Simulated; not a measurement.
# Ga2Si2O6, BLYP: a self-consistent calculation at fixed positions

Program: an electronic-structure code (development build), plane waves with its own PAW datasets. The cell is a crystal's, with a point defect. It was generated, and needn't be a real material.

## Input

Lengths are in Å, energies in eV and positions fractional. Keys for the starting density, mixing and convergence are left out.

```yaml
crystal:
  lattice:
    - [2.475974, 4.261436, 0.059554]
    - [-2.362153, 4.195721, 0.081812]
    - [-0.060976, -2.734582, 5.112793]
  atoms:
    - { symbol: Ga, position: [0.001052, 0.998091, 0.005035] }
    - { symbol: Si, position: [0.510266, 0.495335, 0.50133] }
    - { symbol: Si, position: [0.234803, 0.249239, 0.751282] }
    - { symbol: Ga, position: [0.749555, 0.744335, 0.248023] }
    - { symbol: O, position: [0.5492, 0.254395, 0.743595] }
    - { symbol: O, position: [0.94837, 0.543244, 0.746734] }
    - { symbol: O, position: [0.253002, 0.937043, 0.749938] }
    - { symbol: O, position: [0.444137, 0.745633, 0.243484] }
    - { symbol: O, position: [0.051261, 0.435762, 0.246077] }
    - { symbol: O, position: [0.751665, 0.064146, 0.244845] }
kpoints:
  mp_grid: { grid: [5, 5, 4], shift: [0.0, 0.5, 0.5] }
magnetization:
  spin_polarized: false
scf:
  occupations: { method: fermi_dirac }
  lower_state_search: "off"
hamiltonian:
  pseudopotentials: { kind: paw }
  xc: blyp
basis:
  ecutwfc: 420
```

## Result

- Free energy: -12273.3629 eV per cell, -1227.3363 eV per atom (its zero depends on the PAW datasets)
- Energy extrapolated to zero smearing: -12273.3517 eV per cell
- Valence electrons: 70
- k-points at the start of the run: 50
- Spin: not polarised

Electrons near each atom are the smooth valence density's integral over a sphere (radii in Å: Ga 1.40, Si 1.40, O 0.95). The spheres may overlap, only waves up to 11 Å⁻¹ are summed, and the values aren't ionic charges.

| Atom | Electrons |
|---|---|
| Ga 1 | 12.15 |
| Si 2 | 3.36 |
| Si 3 | 8.42 |
| Ga 4 | 16.90 |
| O 5 | 5.87 |
| O 6 | 6.02 |
| O 7 | 5.97 |
| O 8 | 6.03 |
| O 9 | 6.03 |
| O 10 | 5.96 |

Long-wave Fourier components of the smooth valence density, as its integral over the cell times exp(-iG·r), in electrons:

| h k l | d, Å | Re | Im |
|---|---|---|---|
| 0 0 1 | 5.158 | 8.98 | -9.21 |
| 1 0 0 | 4.105 | 8.53 | 8.34 |
| 1 1 -1 | 4.042 | 8.80 | -7.93 |
| 0 1 0 | 4.033 | 7.50 | 7.87 |
| 1 1 0 | 3.761 | -2.60 | -1.25 |
| 1 0 -1 | 3.711 | -3.52 | 0.29 |
| 0 1 -1 | 3.620 | -2.60 | 0.69 |
| 1 0 1 | 2.872 | 22.5 | -0.39 |
| 0 1 1 | 2.865 | 21.8 | 0.29 |
| 1 1 -2 | 2.807 | 21.1 | 1.39 |
| 0 0 2 | 2.579 | -24.6 | -2.05 |
| 1 1 1 | 2.537 | 7.06 | 6.89 |
| 1 0 -2 | 2.492 | 6.98 | -7.16 |
| 2 1 -1 | 2.464 | 5.40 | 0.56 |

This state isn't known to be the ground state.
